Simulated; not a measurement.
# Mg2V4O8, PBE +U: a self-consistent calculation at fixed positions

Program: an electronic-structure code (development build), plane waves with its own PAW datasets. The cell is a known structure type with other elements put in, at an estimated volume. It was generated, and needn't be a real material.

## Input

Lengths are in Å, energies in eV and positions fractional. Keys for the starting density, mixing and convergence are left out.

```yaml
crystal:
  lattice:
    - [0.0, 4.17896519, 4.17896519]
    - [4.17896519, 0.0, 4.17896519]
    - [4.17896519, 4.17896519, 0.0]
  atoms:
    - { symbol: Mg, position: [0.125, 0.125, 0.125], spin: 0.0 }
    - { symbol: Mg, position: [0.875, 0.875, 0.875], spin: 0.0 }
    - { symbol: V, position: [0.5, 0.5, 0.5], spin: 2.0 }
    - { symbol: V, position: [0.0, 0.5, 0.5], spin: 2.0 }
    - { symbol: V, position: [0.5, 0.5, 0.0], spin: -2.0 }
    - { symbol: V, position: [0.5, 0.0, 0.5], spin: -2.0 }
    - { symbol: O, position: [0.2611, 0.2611, 0.2611], spin: 0.0 }
    - { symbol: O, position: [0.2833, 0.7389, 0.7389], spin: 0.0 }
    - { symbol: O, position: [0.2611, 0.2611, 0.7167], spin: 0.0 }
    - { symbol: O, position: [0.7389, 0.2833, 0.7389], spin: 0.0 }
    - { symbol: O, position: [0.7167, 0.2611, 0.2611], spin: 0.0 }
    - { symbol: O, position: [0.7389, 0.7389, 0.7389], spin: 0.0 }
    - { symbol: O, position: [0.2611, 0.7167, 0.2611], spin: 0.0 }
    - { symbol: O, position: [0.7389, 0.7389, 0.2833], spin: 0.0 }
kpoints:
  mp_grid: { grid: [4, 4, 4], shift: [0.0, 0.0, 0.0] }
magnetization:
  spin_polarized: true
scf:
  occupations: { method: fermi_dirac }
hamiltonian:
  pseudopotentials: { kind: paw }
  xc: pbe
  hubbard:
    projectors: all-electron-ortho-atomic
    sites: [{ species: V, l: d, u_eff: 1.77 }]
basis:
  ecutwfc: 420
```

## Result

- Free energy: -20045.3046 eV per cell, -1431.8075 eV per atom (its zero depends on the PAW datasets)
- Energy extrapolated to zero smearing: -20045.3010 eV per cell
- Valence electrons: 120
- k-points at the start of the run: 36 (the crystal's symmetry wasn't imposed)
- Spin: collinear
- Total spin moment of the cell: about 0.0 μB

Electrons near each atom are the smooth valence density's integral over a sphere (radii in Å: Mg 1.40, V 1.40, O 0.95). The spheres may overlap, only waves up to 11 Å⁻¹ are summed, and the values aren't ionic charges. The spin moments are the program's own, from other spheres that don't overlap.

| Atom | Electrons | Spin moment, μB |
|---|---|---|
| Mg 1 | 9.79 | 0.00 |
| Mg 2 | 9.79 | 0.00 |
| V 3 | 12.96 | 1.45 |
| V 4 | 12.97 | 1.46 |
| V 5 | 12.97 | -1.46 |
| V 6 | 12.96 | -1.45 |
| O 7 | 5.81 | 0.01 |
| O 8 | 5.81 | -0.01 |
| O 9 | 5.81 | 0.01 |
| O 10 | 5.81 | -0.01 |
| O 11 | 5.81 | -0.01 |
| O 12 | 5.81 | 0.01 |
| O 13 | 5.81 | -0.01 |
| O 14 | 5.81 | 0.01 |

Long-wave Fourier components of the smooth valence density, as its integral over the cell times exp(-iG·r), in electrons:

| h k l | d, Å | Re | Im |
|---|---|---|---|
| 0 0 1 | 4.825 | -13.8 | 0.00 |
| 0 1 0 | 4.825 | -13.8 | 0.00 |
| 1 0 0 | 4.825 | -13.8 | 0.00 |
| 1 1 1 | 4.825 | 13.8 | 0.00 |
| 1 0 1 | 4.179 | 0.02 | 0.00 |
| 0 1 -1 | 2.955 | 14.9 | 0.00 |
| 1 0 -1 | 2.955 | 14.8 | 0.00 |
| 1 1 2 | 2.955 | -14.8 | 0.00 |
| 1 2 1 | 2.955 | -14.9 | 0.00 |
| 1 -1 0 | 2.955 | 14.8 | 0.00 |
| 2 1 1 | 2.955 | -14.9 | 0.00 |
| 0 1 2 | 2.520 | -22.7 | 0.00 |
| 0 2 1 | 2.520 | -22.6 | 0.00 |
| 1 0 2 | 2.520 | -22.6 | 0.00 |

This state isn't known to be the ground state.
